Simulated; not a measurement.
# Ir2Sn8Li2, RPBE: a self-consistent calculation at fixed positions

Program: an electronic-structure code (development build), plane waves with its own PAW datasets. The cell is strained, with displaced atoms. It was generated, and needn't be a real material.

## Input

Lengths are in Å, energies in eV and positions fractional. Keys for the starting density, mixing and convergence are left out.

```yaml
crystal:
  lattice:
    - [0.006811, 6.4117, -0.005498]
    - [6.405217, 0.006811, -0.026283]
    - [3.228613, 3.213983, -5.512342]
  atoms:
    - { symbol: Ir, position: [0.24191, 0.303238, 0.445522], spin: 1.0 }
    - { symbol: Ir, position: [0.685875, 0.768271, 0.448775], spin: 1.0 }
    - { symbol: Sn, position: [0.670485, 0.506383, 0.302978] }
    - { symbol: Sn, position: [0.469568, 0.066926, 0.240487] }
    - { symbol: Sn, position: [0.973987, 0.192077, 0.272342] }
    - { symbol: Sn, position: [0.221334, 0.684651, 0.292141] }
    - { symbol: Sn, position: [0.763528, 0.286099, 0.753912] }
    - { symbol: Sn, position: [0.967877, 0.73543, 0.723037] }
    - { symbol: Sn, position: [0.482372, 0.928785, 0.767017] }
    - { symbol: Sn, position: [0.267506, 0.432385, 0.775226] }
    - { symbol: Li, position: [0.025545, 0.029501, 0.023112] }
    - { symbol: Li, position: [0.482402, 0.539344, 0.007116] }
kpoints:
  mp_grid: { grid: [3, 3, 4], shift: [0.0, 0.0, 0.0] }
magnetization:
  spin_polarized: true
scf:
  occupations: { method: tetrahedron }
hamiltonian:
  pseudopotentials: { kind: paw }
  xc: rpbe
basis:
  ecutwfc: 420
```

## Result

- Free energy: -72566.0823 eV per cell, -6047.1735 eV per atom (its zero depends on the PAW datasets)
- Valence electrons: 152
- k-points at the start of the run: 19
- Spin: collinear, with every site's spin moment under 0.01 μB

Electrons near each atom are the smooth valence density's integral over a sphere (radii in Å: Ir 1.40, Sn 1.40, Li 1.40). The spheres may overlap, only waves up to 11 Å⁻¹ are summed, and the values aren't ionic charges.

| Atom | Electrons |
|---|---|
| Ir 1 | 16.45 |
| Ir 2 | 16.27 |
| Sn 3 | 12.65 |
| Sn 4 | 12.54 |
| Sn 5 | 12.48 |
| Sn 6 | 12.82 |
| Sn 7 | 12.38 |
| Sn 8 | 12.32 |
| Sn 9 | 12.38 |
| Sn 10 | 12.50 |
| Li 11 | 3.30 |
| Li 12 | 3.52 |

Long-wave Fourier components of the smooth valence density, as its integral over the cell times exp(-iG·r), in electrons:

| h k l | d, Å | Re | Im |
|---|---|---|---|
| 0 1 1 | 5.554 | 2.34 | -6.85 |
| 1 0 1 | 5.543 | -3.29 | 1.58 |
| 1 0 0 | 5.534 | -8.85 | -2.28 |
| 0 1 0 | 5.514 | -8.33 | -3.09 |
| 0 0 1 | 5.496 | -28.6 | -9.14 |
| 1 1 1 | 4.536 | 1.38 | -4.06 |
| 1 -1 0 | 4.527 | 2.90 | 10.7 |
| 1 1 2 | 3.511 | -8.61 | -9.40 |
| 1 -1 -1 | 3.502 | -16.9 | 4.21 |
| 1 1 0 | 3.487 | -15.1 | -0.15 |
| 1 -1 1 | 3.486 | -14.9 | -14.5 |
| 2 0 1 | 3.206 | 6.59 | 12.1 |
| 0 2 1 | 3.203 | -7.20 | -7.03 |
| 0 1 2 | 3.192 | 0.86 | -4.65 |

This state isn't known to be the ground state.
